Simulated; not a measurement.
# I2O4Sr2Cu2, PBEsol: a self-consistent calculation at fixed positions

Program: an electronic-structure code (development build), plane waves with its own PAW datasets. The cell is a known structure type with other elements put in, then strained and with its atoms displaced. It was generated, and needn't be a real material.

## Input

Lengths are in Å, energies in eV and positions fractional. Keys for the starting density, mixing and convergence are left out.

```yaml
crystal:
  lattice:
    - [5.459331, -0.094563, -0.042424]
    - [2.838639, -6.415306, -0.122521]
    - [0.041441, -0.085876, -5.427254]
  atoms:
    - { symbol: I, position: [0.749174, 0.514382, 0.740397] }
    - { symbol: I, position: [0.253989, 0.482139, 0.271112] }
    - { symbol: O, position: [0.261983, 0.987359, 0.008291] }
    - { symbol: O, position: [0.754047, 0.999788, 0.500431] }
    - { symbol: O, position: [0.759599, 0.995442, 0.005576] }
    - { symbol: O, position: [0.248059, 0.000648, 0.488335] }
    - { symbol: Sr, position: [0.389995, 0.196898, 0.754075] }
    - { symbol: Sr, position: [0.60723, 0.803691, 0.246051] }
    - { symbol: Cu, position: [0.075282, 0.843333, 0.726574] }
    - { symbol: Cu, position: [0.915493, 0.159751, 0.258256] }
kpoints:
  mp_grid: { grid: [4, 3, 4], shift: [0.5, 0.5, 0.0] }
magnetization:
  spin_polarized: false
scf:
  occupations: { method: fermi_dirac }
  lower_state_search: "off"
hamiltonian:
  pseudopotentials: { kind: paw }
  xc: pbesol
basis:
  ecutwfc: 420
```

## Result

- Free energy: -37268.4291 eV per cell, -3726.8429 eV per atom (its zero depends on the PAW datasets)
- Energy extrapolated to zero smearing: -37268.2476 eV per cell
- Valence electrons: 116
- k-points at the start of the run: 24
- Spin: not polarised

Electrons near each atom are the smooth valence density's integral over a sphere (radii in Å: I 1.40, O 0.95, Sr 1.40, Cu 1.40). The spheres may overlap, only waves up to 11 Å⁻¹ are summed, and the values aren't ionic charges.

| Atom | Electrons |
|---|---|
| I 1 | 15.10 |
| I 2 | 15.11 |
| O 3 | 5.49 |
| O 4 | 5.51 |
| O 5 | 5.49 |
| O 6 | 5.51 |
| Sr 7 | 8.28 |
| Sr 8 | 8.40 |
| Cu 9 | 18.19 |
| Cu 10 | 18.18 |

Long-wave Fourier components of the smooth valence density, as its integral over the cell times exp(-iG·r), in electrons:

| h k l | d, Å | Re | Im |
|---|---|---|---|
| 0 1 0 | 6.363 | 17.7 | 0.10 |
| 0 0 1 | 5.425 | -5.75 | -0.96 |
| 1 1 0 | 5.078 | 15.5 | 0.47 |
| 1 0 0 | 4.954 | 18.1 | 0.77 |
| 0 1 1 | 4.194 | -16.5 | -1.36 |
| 0 1 -1 | 4.066 | 18.1 | 0.20 |
| 1 1 1 | 3.756 | -0.40 | -2.07 |
| 1 0 1 | 3.660 | -4.92 | 2.09 |
| 1 1 -1 | 3.660 | -4.98 | -1.18 |
| 1 0 -1 | 3.656 | -1.41 | 0.85 |
| 1 2 0 | 3.406 | 9.65 | 0.08 |
| 1 -1 0 | 3.295 | 8.26 | 0.11 |
| 0 2 0 | 3.181 | 19.3 | 1.69 |
| 1 2 1 | 2.930 | -57.2 | -1.21 |

This state isn't known to be the ground state.
